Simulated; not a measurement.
# P2Ni2Y, PBEsol: a self-consistent calculation at fixed positions

Program: an electronic-structure code (development build), plane waves with its own PAW datasets. The cell is strained, with displaced atoms. It was generated, and needn't be a real material.

## Input

Lengths are in Å, energies in eV and positions fractional. Keys for the starting density, mixing and convergence are left out.

```yaml
crystal:
  lattice:
    - [0.033651, 3.924227, -0.017424]
    - [3.779187, 0.033651, -0.004585]
    - [1.911962, 2.000006, -4.728607]
  atoms:
    - { symbol: P, position: [0.386842, 0.358999, 0.252204] }
    - { symbol: P, position: [0.63845, 0.617466, 0.742115] }
    - { symbol: Ni, position: [0.74252, 0.266716, 0.512812] }
    - { symbol: Ni, position: [0.249908, 0.75879, 0.502166] }
    - { symbol: "Y", position: [0.012868, 0.995533, 0.997231] }
kpoints:
  mp_grid: { grid: [5, 5, 4], shift: [0.0, 0.0, 0.0] }
magnetization:
  spin_polarized: false
scf:
  occupations: { method: fermi_dirac }
  lower_state_search: "off"
hamiltonian:
  pseudopotentials: { kind: paw }
  xc: pbesol
basis:
  ecutwfc: 420
```

## Result

- Free energy: -16890.5237 eV per cell, -3378.1047 eV per atom (its zero depends on the PAW datasets)
- Energy extrapolated to zero smearing: -16890.4920 eV per cell
- Valence electrons: 57
- k-points at the start of the run: 51
- Spin: not polarised

Electrons near each atom are the smooth valence density's integral over a sphere (radii in Å: P 1.39, Ni 1.38, Y 1.40). The spheres may overlap, only waves up to 11 Å⁻¹ are summed, and the values aren't ionic charges.

| Atom | Electrons |
|---|---|
| P 1 | 5.02 |
| P 2 | 5.21 |
| Ni 3 | 18.34 |
| Ni 4 | 18.32 |
| Y 5 | 9.01 |

Long-wave Fourier components of the smooth valence density, as its integral over the cell times exp(-iG·r), in electrons:

| h k l | d, Å | Re | Im |
|---|---|---|---|
| 0 0 1 | 4.718 | -24.2 | 1.64 |
| 1 0 1 | 3.634 | 2.70 | -0.19 |
| 1 0 0 | 3.611 | 2.22 | -0.26 |
| 0 1 1 | 3.511 | 4.61 | -0.24 |
| 0 1 0 | 3.505 | 2.25 | -0.01 |
| 1 1 1 | 2.746 | -18.4 | 2.59 |
| 1 -1 0 | 2.698 | -18.5 | -3.65 |
| 1 0 2 | 2.465 | 6.66 | -0.33 |
| 1 0 -1 | 2.443 | 6.80 | -0.44 |
| 0 1 2 | 2.420 | 3.09 | 0.80 |
| 0 1 -1 | 2.415 | 5.10 | 0.13 |
| 1 1 2 | 2.381 | 27.3 | -3.67 |
| 1 1 0 | 2.365 | 27.4 | -1.56 |
| 0 0 2 | 2.359 | 25.5 | -2.18 |

This state isn't known to be the ground state.
